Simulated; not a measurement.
# RuLu, PBE: a self-consistent calculation at fixed positions

Program: an electronic-structure code (development build), plane waves with its own PAW datasets. The cell matches entry 1523886 of the Crystallography Open Database, at 1.046 times its volume per atom.

## Input

Lengths are in Å, energies in eV and positions fractional. Keys for the starting density, mixing and convergence are left out.

```yaml
crystal:
  lattice:
    - [3.379468, 0.0, 0.0]
    - [0.0, 3.379468, 0.0]
    - [0.0, 0.0, 3.379468]
  atoms:
    - { symbol: Ru, position: [0.5, 0.5, 0.5] }
    - { symbol: Lu, position: [0.0, 0.0, 0.0] }
kpoints:
  mp_grid: { grid: [5, 5, 5], shift: [0.5, 0.5, 0.5] }
magnetization:
  spin_polarized: false
scf:
  occupations: { method: fermi_dirac }
  lower_state_search: "off"
hamiltonian:
  pseudopotentials: { kind: paw }
  xc: pbe
basis:
  ecutwfc: 420
```

## Result

- Free energy: -20611.9718 eV per cell, -10305.9859 eV per atom (its zero depends on the PAW datasets)
- Energy extrapolated to zero smearing: -20611.9593 eV per cell
- Valence electrons: 41
- k-points at the start of the run: 10
- Spin: not polarised

Electrons near each atom are the smooth valence density's integral over a sphere (radii in Å: Ru 1.40, Lu 1.40). The spheres may overlap, only waves up to 11 Å⁻¹ are summed, and the values aren't ionic charges.

| Atom | Electrons |
|---|---|
| Ru 1 | 15.08 |
| Lu 2 | 23.09 |

Long-wave Fourier components of the smooth valence density, as its integral over the cell times exp(-iG·r), in electrons:

| h k l | d, Å | Re | Im |
|---|---|---|---|
| 0 0 1 | 3.380 | 7.64 | 0.00 |
| 0 1 0 | 3.380 | 7.64 | 0.00 |
| 1 0 0 | 3.380 | 7.64 | 0.00 |
| 0 1 1 | 2.390 | 22.2 | 0.00 |
| 0 1 -1 | 2.390 | 22.2 | 0.00 |
| 1 0 1 | 2.390 | 22.2 | 0.00 |
| 1 0 -1 | 2.390 | 22.2 | 0.00 |
| 1 1 0 | 2.390 | 22.2 | 0.00 |
| 1 -1 0 | 2.390 | 22.2 | 0.00 |
| 1 1 1 | 1.951 | 6.73 | 0.00 |
| 1 1 -1 | 1.951 | 6.73 | 0.00 |
| 1 -1 1 | 1.951 | 6.73 | 0.00 |
| 1 -1 -1 | 1.951 | 6.73 | 0.00 |
| 0 0 2 | 1.690 | 14.4 | 0.00 |

This state isn't known to be the ground state.
